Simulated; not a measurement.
# Bi2Hf2F12, a composed functional: a self-consistent calculation at fixed positions

Program: an electronic-structure code (development build), plane waves with its own PAW datasets. The cell is a known structure type with other elements put in, at an estimated volume. It was generated, and needn't be a real material.

## Input

Lengths are in Å, energies in eV and positions fractional. Keys for the starting density, mixing and convergence are left out.

```yaml
crystal:
  lattice:
    - [5.023753, 0.0, 0.0]
    - [0.0, 5.023753, 0.0]
    - [0.0, 0.0, 9.639709]
  atoms:
    - { symbol: Bi, position: [0.0, 0.0, 0.25] }
    - { symbol: Bi, position: [0.0, 0.0, 0.75] }
    - { symbol: Hf, position: [0.5, 0.5, 0.0] }
    - { symbol: Hf, position: [0.5, 0.5, 0.5] }
    - { symbol: F, position: [0.29, 0.71, 0.25] }
    - { symbol: F, position: [0.71, 0.71, 0.75] }
    - { symbol: F, position: [0.71, 0.29, 0.25] }
    - { symbol: F, position: [0.29, 0.29, 0.75] }
    - { symbol: F, position: [0.28, 0.13, 0.11] }
    - { symbol: F, position: [0.13, 0.72, 0.89] }
    - { symbol: F, position: [0.72, 0.87, 0.11] }
    - { symbol: F, position: [0.87, 0.28, 0.89] }
    - { symbol: F, position: [0.72, 0.13, 0.61] }
    - { symbol: F, position: [0.87, 0.72, 0.39] }
    - { symbol: F, position: [0.28, 0.87, 0.61] }
    - { symbol: F, position: [0.13, 0.28, 0.39] }
kpoints:
  mp_grid: { grid: [4, 4, 2], shift: [0.5, 0.5, 0.0] }
magnetization:
  spin_polarized: false
scf:
  occupations: { method: fermi_dirac, width: 0.038 }
  lower_state_search: "off"
hamiltonian:
  pseudopotentials: { kind: paw }
  xc: { exchange: r2scan, correlation: pbe }
basis:
  ecutwfc: 500
```

## Result

- Free energy: -65997.2096 eV per cell, -4124.8256 eV per atom (its zero depends on the PAW datasets)
- Energy extrapolated to zero smearing: -65997.1590 eV per cell
- Valence electrons: 166
- k-points at the start of the run: 6
- Spin: not polarised

Electrons near each atom are the smooth valence density's integral over a sphere (radii in Å: Bi 1.40, Hf 1.40, F 0.96). The spheres may overlap, only waves up to 11 Å⁻¹ are summed, and the values aren't ionic charges.

| Atom | Electrons |
|---|---|
| Bi 1 | 13.20 |
| Bi 2 | 13.20 |
| Hf 3 | 23.31 |
| Hf 4 | 23.31 |
| F 5 | 6.77 |
| F 6 | 6.77 |
| F 7 | 6.77 |
| F 8 | 6.77 |
| F 9 | 6.78 |
| F 10 | 6.78 |
| F 11 | 6.78 |
| F 12 | 6.78 |
| F 13 | 6.78 |
| F 14 | 6.78 |
| F 15 | 6.78 |
| F 16 | 6.78 |

Long-wave Fourier components of the smooth valence density, as its integral over the cell times exp(-iG·r), in electrons:

| h k l | d, Å | Re | Im |
|---|---|---|---|
| 0 1 0 | 5.024 | -14.1 | 0.00 |
| 1 0 0 | 5.024 | -14.1 | 0.00 |
| 0 0 2 | 4.820 | 4.36 | 0.00 |
| 1 1 0 | 3.552 | 51.2 | 0.00 |
| 1 -1 0 | 3.552 | 51.2 | 0.00 |
| 0 1 2 | 3.478 | -47.3 | -20.4 |
| 0 1 -2 | 3.478 | -47.3 | 20.4 |
| 1 0 2 | 3.478 | -47.3 | 20.4 |
| 1 0 -2 | 3.478 | -47.3 | -20.4 |
| 1 1 1 | 3.333 | 0.00 | -0.50 |
| 1 1 -1 | 3.333 | 0.00 | 0.50 |
| 1 -1 1 | 3.333 | 0.00 | 0.50 |
| 1 -1 -1 | 3.333 | 0.00 | -0.50 |
| 1 1 2 | 2.860 | 16.2 | 0.00 |

This state isn't known to be the ground state.
